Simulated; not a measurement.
# S4Cs2Pd3, a composed functional: a self-consistent calculation at fixed positions

Program: an electronic-structure code (development build), plane waves with its own PAW datasets. The cell matches entry 1534322 of the Crystallography Open Database, at 1.037 times its volume per atom.

## Input

Lengths are in Å, energies in eV and positions fractional. Keys for the starting density, mixing and convergence are left out.

```yaml
crystal:
  lattice:
    - [3.174324, 0.0, 5.37177]
    - [3.175589, -7.0951, 0.0]
    - [3.176854, 0.0, -5.37177]
  atoms:
    - { symbol: S, position: [0.557, 0.214, 0.22] }
    - { symbol: S, position: [0.229, 0.214, 0.566] }
    - { symbol: S, position: [0.443, 0.786, 0.78] }
    - { symbol: S, position: [0.771, 0.786, 0.434] }
    - { symbol: Cs, position: [0.163, 0.674, 0.163] }
    - { symbol: Cs, position: [0.837, 0.326, 0.837] }
    - { symbol: Pd, position: [0.5, 0.0, 0.5] }
    - { symbol: Pd, position: [0.0, 0.0, 0.5] }
    - { symbol: Pd, position: [0.5, 0.0, 0.0] }
kpoints:
  mp_grid: { grid: [4, 3, 4], shift: [0.0, 0.5, 0.0] }
magnetization:
  spin_polarized: false
scf:
  occupations: { method: fermi_dirac }
  lower_state_search: "off"
hamiltonian:
  pseudopotentials: { kind: paw }
  xc: { exchange: { slater: 0.57, b88: 0.43 }, correlation: vwn5 }
basis:
  ecutwfc: 420
```

## Result

- Free energy: -35594.7970 eV per cell, -3954.9774 eV per atom (its zero depends on the PAW datasets)
- Energy extrapolated to zero smearing: -35594.7961 eV per cell
- Valence electrons: 96
- k-points at the start of the run: 26
- Spin: not polarised

Electrons near each atom are the smooth valence density's integral over a sphere (radii in Å: S 1.32, Cs 1.40, Pd 1.40). The spheres may overlap, only waves up to 11 Å⁻¹ are summed, and the values aren't ionic charges.

| Atom | Electrons |
|---|---|
| S 1 | 5.42 |
| S 2 | 5.42 |
| S 3 | 5.42 |
| S 4 | 5.42 |
| Cs 5 | 6.69 |
| Cs 6 | 6.69 |
| Pd 7 | 17.50 |
| Pd 8 | 17.44 |
| Pd 9 | 17.54 |

Long-wave Fourier components of the smooth valence density, as the integral over the cell of the density times exp(-iG·r), in electrons:

| h k l | d, Å | Re | Im |
|---|---|---|---|
| 0 1 0 | 7.095 | 47.7 | 0.00 |
| 1 0 -1 | 5.372 | -13.1 | 0.00 |
| 0 0 1 | 5.102 | -15.8 | 0.00 |
| 0 1 1 | 5.102 | -15.8 | 0.00 |
| 1 0 0 | 5.101 | -16.5 | 0.00 |
| 1 1 0 | 5.101 | -16.5 | 0.00 |
| 1 1 -1 | 4.283 | -20.7 | 0.00 |
| 1 -1 -1 | 4.283 | -20.7 | 0.00 |
| 0 1 -1 | 3.577 | -18.4 | 0.00 |
| 0 2 1 | 3.577 | -18.4 | 0.00 |
| 1 2 0 | 3.577 | -18.1 | 0.00 |
| 1 -1 0 | 3.577 | -18.1 | 0.00 |
| 0 2 0 | 3.548 | 22.4 | 0.00 |
| 1 1 1 | 3.176 | 5.89 | 0.00 |

This state isn't known to be the ground state.
